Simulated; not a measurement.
# Cs2Zr2Cu2S6, PBE: a self-consistent calculation at fixed positions

Program: an electronic-structure code (development build), plane waves with its own PAW datasets. The cell is a known structure type with other elements put in, then strained and with its atoms displaced. It was generated, and needn't be a real material.

## Input

Lengths are in Å, energies in eV and positions fractional. Keys for the starting density, mixing and convergence are left out.

```yaml
crystal:
  lattice:
    - [3.820165, 0.021112, 0.002062]
    - [1.867239, -7.62277, -0.040587]
    - [-0.005398, -0.053675, -9.990183]
  atoms:
    - { symbol: Cs, position: [0.770994, 0.523477, 0.75196] }
    - { symbol: Cs, position: [0.256182, 0.497074, 0.25902] }
    - { symbol: Zr, position: [0.988665, 0.98188, 0.003152] }
    - { symbol: Zr, position: [0.956473, 0.998331, 0.49337] }
    - { symbol: Cu, position: [0.473416, 0.067025, 0.749509], spin: 1.0 }
    - { symbol: Cu, position: [0.546188, 0.953276, 0.258802], spin: 1.0 }
    - { symbol: S, position: [0.402586, 0.237301, 0.944561] }
    - { symbol: S, position: [0.598991, 0.766111, 0.45885] }
    - { symbol: S, position: [0.606675, 0.772165, 0.051097] }
    - { symbol: S, position: [0.351807, 0.24127, 0.561424] }
    - { symbol: S, position: [0.040302, 0.875214, 0.746383] }
    - { symbol: S, position: [0.909915, 0.126766, 0.267329] }
kpoints:
  mp_grid: { grid: [5, 3, 2], shift: [0.5, 0.5, 0.5] }
magnetization:
  spin_polarized: true
scf:
  occupations: { method: gaussian, width: 0.0161 }
hamiltonian:
  pseudopotentials: { kind: paw }
  xc: pbe
basis:
  ecutwfc: 420
```

## Result

- Free energy: -38386.5068 eV per cell, -3198.8756 eV per atom (its zero depends on the PAW datasets)
- Energy extrapolated to zero smearing: -38386.5068 eV per cell
- Valence electrons: 116
- k-points at the start of the run: 15
- Spin: collinear, with every site's spin moment under 0.01 μB

Electrons near each atom are the smooth valence density's integral over a sphere (radii in Å: Cs 1.40, Zr 1.40, Cu 1.40, S 1.32). The spheres may overlap, only waves up to 11 Å⁻¹ are summed, and the values aren't ionic charges.

| Atom | Electrons |
|---|---|
| Cs 1 | 6.71 |
| Cs 2 | 6.70 |
| Zr 3 | 9.84 |
| Zr 4 | 9.92 |
| Cu 5 | 18.68 |
| Cu 6 | 18.71 |
| S 7 | 5.29 |
| S 8 | 5.37 |
| S 9 | 5.41 |
| S 10 | 5.34 |
| S 11 | 5.41 |
| S 12 | 5.52 |

Long-wave Fourier components of the smooth valence density, as its integral over the cell times exp(-iG·r), in electrons:

| h k l | d, Å | Re | Im |
|---|---|---|---|
| 0 0 1 | 9.990 | -2.21 | 0.29 |
| 0 1 0 | 7.633 | 49.5 | -0.10 |
| 0 1 1 | 6.097 | 9.66 | -0.48 |
| 0 1 -1 | 6.034 | -11.5 | 2.21 |
| 0 0 2 | 4.995 | -22.5 | 3.06 |
| 0 1 2 | 4.200 | -8.98 | 4.68 |
| 0 1 -2 | 4.159 | -9.79 | 1.18 |
| 0 2 0 | 3.816 | 32.4 | -1.57 |
| 1 0 0 | 3.716 | -20.6 | 4.80 |
| 1 1 0 | 3.696 | -21.9 | 8.06 |
| 0 2 1 | 3.578 | 14.5 | -2.29 |
| 0 2 -1 | 3.552 | -16.5 | 4.96 |
| 1 0 -1 | 3.486 | -4.56 | -0.82 |
| 1 0 1 | 3.478 | 4.85 | -0.65 |

This state isn't known to be the ground state.
